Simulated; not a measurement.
# Er4Ru2Si4, PBE +U: a self-consistent calculation at fixed positions

Program: an electronic-structure code (development build), plane waves with its own PAW datasets. The cell is a known structure type with other elements put in, then strained and with its atoms displaced. It was generated, and needn't be a real material.

## Input

Lengths are in Å, energies in eV and positions fractional. Keys for the starting density, mixing and convergence are left out.

```yaml
crystal:
  lattice:
    - [0.061599, 4.236505, 0.068684]
    - [5.040755, -2.041254, -0.014412]
    - [-0.40079, 1.967399, -9.014827]
  atoms:
    - { symbol: Er, position: [0.990296, 0.679711, 0.672099] }
    - { symbol: Er, position: [0.965174, 0.343141, 0.342825] }
    - { symbol: Ru, position: [0.247733, 0.863782, 0.375176] }
    - { symbol: Ru, position: [0.718803, 0.120706, 0.650635] }
    - { symbol: Si, position: [0.500252, 0.868666, 0.877454] }
    - { symbol: Si, position: [0.496341, 0.16802, 0.133736] }
    - { symbol: Si, position: [0.388703, 0.268751, 0.560085] }
    - { symbol: Si, position: [0.602376, 0.684083, 0.449429] }
    - { symbol: Er, position: [0.179441, 0.293764, 0.906879] }
    - { symbol: Er, position: [0.762975, 0.742131, 0.118591] }
kpoints:
  mp_grid: { grid: [5, 4, 2], shift: [0.5, 0.0, 0.5] }
magnetization:
  spin_polarized: true
scf:
  occupations: { method: methfessel_paxton, width: 0.0151 }
hamiltonian:
  pseudopotentials: { kind: paw }
  xc: pbe
  hubbard:
    projectors: all-electron-ortho-atomic
    sites:
      - { species: Er, l: f, u: 5.55, j: 0.59 }
      - { species: Ru, l: d, u: 2.63, j: 0.6 }
basis:
  ecutwfc: 420
```

## Result

- Free energy: -62652.7700 eV per cell, -6265.2770 eV per atom (its zero depends on the PAW datasets)
- Energy extrapolated to zero smearing: -62652.7700 eV per cell
- Valence electrons: 136
- k-points at the start of the run: 20
- Spin: collinear
- Total spin moment of the cell: about 12.4 μB

Electrons near each atom are the smooth valence density's integral over a sphere (radii in Å: Er 1.40, Ru 1.40, Si 1.40). The spheres may overlap, only waves up to 11 Å⁻¹ are summed, and the values aren't ionic charges. The spin moments are the program's own, from other spheres that don't overlap.

| Atom | Electrons | Spin moment, μB |
|---|---|---|
| Er 1 | 19.95 | 3.02 |
| Er 2 | 20.02 | 3.01 |
| Ru 3 | 15.40 | -0.04 |
| Ru 4 | 15.44 | -0.03 |
| Si 5 | 3.43 | -0.01 |
| Si 6 | 3.36 | -0.01 |
| Si 7 | 3.90 | 0.00 |
| Si 8 | 3.78 | 0.00 |
| Er 9 | 19.80 | 3.06 |
| Er 10 | 19.83 | 3.06 |

Long-wave Fourier components of the smooth valence density, as its integral over the cell times exp(-iG·r), in electrons:

| h k l | d, Å | Re | Im |
|---|---|---|---|
| 0 0 1 | 9.044 | -9.90 | -0.01 |
| 0 1 0 | 5.063 | -3.89 | 2.30 |
| 0 0 2 | 4.522 | -9.23 | 0.71 |
| 0 1 -1 | 4.517 | -11.5 | -3.80 |
| 0 1 1 | 4.325 | 3.70 | -0.79 |
| 1 0 0 | 3.895 | 32.4 | 5.90 |
| 1 0 1 | 3.816 | -3.83 | 0.96 |
| 1 -1 0 | 3.790 | -6.81 | 3.13 |
| 1 -1 1 | 3.774 | 42.4 | 8.56 |
| 0 1 -2 | 3.461 | -31.0 | 1.15 |
| 1 0 -1 | 3.379 | -12.5 | -3.17 |
| 0 1 2 | 3.291 | 34.9 | -10.4 |
| 1 -1 -1 | 3.270 | 33.1 | 10.6 |
| 1 -1 2 | 3.241 | -5.56 | -4.24 |

This state isn't known to be the ground state. An open f shell has many self-consistent states, and a run often ends in a higher one.
